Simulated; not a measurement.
# F6Y2KCr, a composed functional: a self-consistent calculation at fixed positions

Program: an electronic-structure code (development build), plane waves with its own PAW datasets. The cell is a known structure type with other elements put in, then strained and with its atoms displaced. It was generated, and needn't be a real material.

## Input

Lengths are in Å, energies in eV and positions fractional. Keys for the starting density, mixing and convergence are left out.

```yaml
crystal:
  lattice:
    - [0.045628, 4.097314, 4.095763]
    - [4.209821, -0.006163, 4.147553]
    - [4.158104, 4.097388, 0.045554]
  atoms:
    - { symbol: F, position: [0.76214, 0.233825, 0.204745] }
    - { symbol: F, position: [0.224297, 0.776398, 0.211149] }
    - { symbol: F, position: [0.220599, 0.770108, 0.790906] }
    - { symbol: F, position: [0.760194, 0.230949, 0.774239] }
    - { symbol: F, position: [0.245166, 0.211127, 0.775905] }
    - { symbol: F, position: [0.78226, 0.758926, 0.234807] }
    - { symbol: "Y", position: [0.21811, 0.28907, 0.224309] }
    - { symbol: "Y", position: [0.760225, 0.718815, 0.764373] }
    - { symbol: K, position: [0.481661, 0.49433, 0.527009] }
    - { symbol: Cr, position: [0.999986, 0.011808, 0.010876] }
kpoints:
  mp_grid: { grid: [4, 4, 4], shift: [0.0, 0.5, 0.5] }
magnetization:
  spin_polarized: false
scf:
  occupations: { method: fermi_dirac }
  lower_state_search: "off"
hamiltonian:
  pseudopotentials: { kind: paw }
  xc: { exchange: r2scan, correlation: pbesol }
basis:
  ecutwfc: 500
```

## Result

- Free energy: -17535.6055 eV per cell, -1753.5605 eV per atom (its zero depends on the PAW datasets)
- Energy extrapolated to zero smearing: -17535.4297 eV per cell
- Valence electrons: 87
- k-points at the start of the run: 32
- Spin: not polarised

Electrons near each atom are the smooth valence density's integral over a sphere (radii in Å: F 0.96, Y 1.40, K 1.40, Cr 1.40). The spheres may overlap, only waves up to 11 Å⁻¹ are summed, and the values aren't ionic charges.

| Atom | Electrons |
|---|---|
| F 1 | 6.84 |
| F 2 | 6.84 |
| F 3 | 6.79 |
| F 4 | 6.79 |
| F 5 | 6.83 |
| F 6 | 6.78 |
| Y 7 | 8.78 |
| Y 8 | 8.78 |
| K 9 | 8.29 |
| Cr 10 | 15.56 |

Long-wave Fourier components of the smooth valence density, as its integral over the cell times exp(-iG·r), in electrons:

| h k l | d, Å | Re | Im |
|---|---|---|---|
| 0 1 0 | 4.799 | 6.43 | -0.91 |
| 1 1 1 | 4.789 | 11.1 | -1.27 |
| 0 0 1 | 4.720 | 14.3 | 0.57 |
| 1 0 0 | 4.720 | 11.4 | -0.61 |
| 0 1 1 | 4.160 | 16.6 | -1.57 |
| 1 0 1 | 4.100 | 16.9 | -4.26 |
| 1 1 0 | 4.098 | 16.2 | 0.28 |
| 1 2 1 | 2.954 | 14.6 | -2.02 |
| 1 -1 0 | 2.922 | 13.4 | -1.41 |
| 1 1 2 | 2.918 | 15.2 | -4.21 |
| 0 1 -1 | 2.901 | 13.6 | -0.55 |
| 2 1 1 | 2.896 | 13.7 | 1.71 |
| 1 0 -1 | 2.886 | 14.4 | 2.51 |
| 0 2 1 | 2.520 | 4.47 | -1.12 |

This state isn't known to be the ground state.
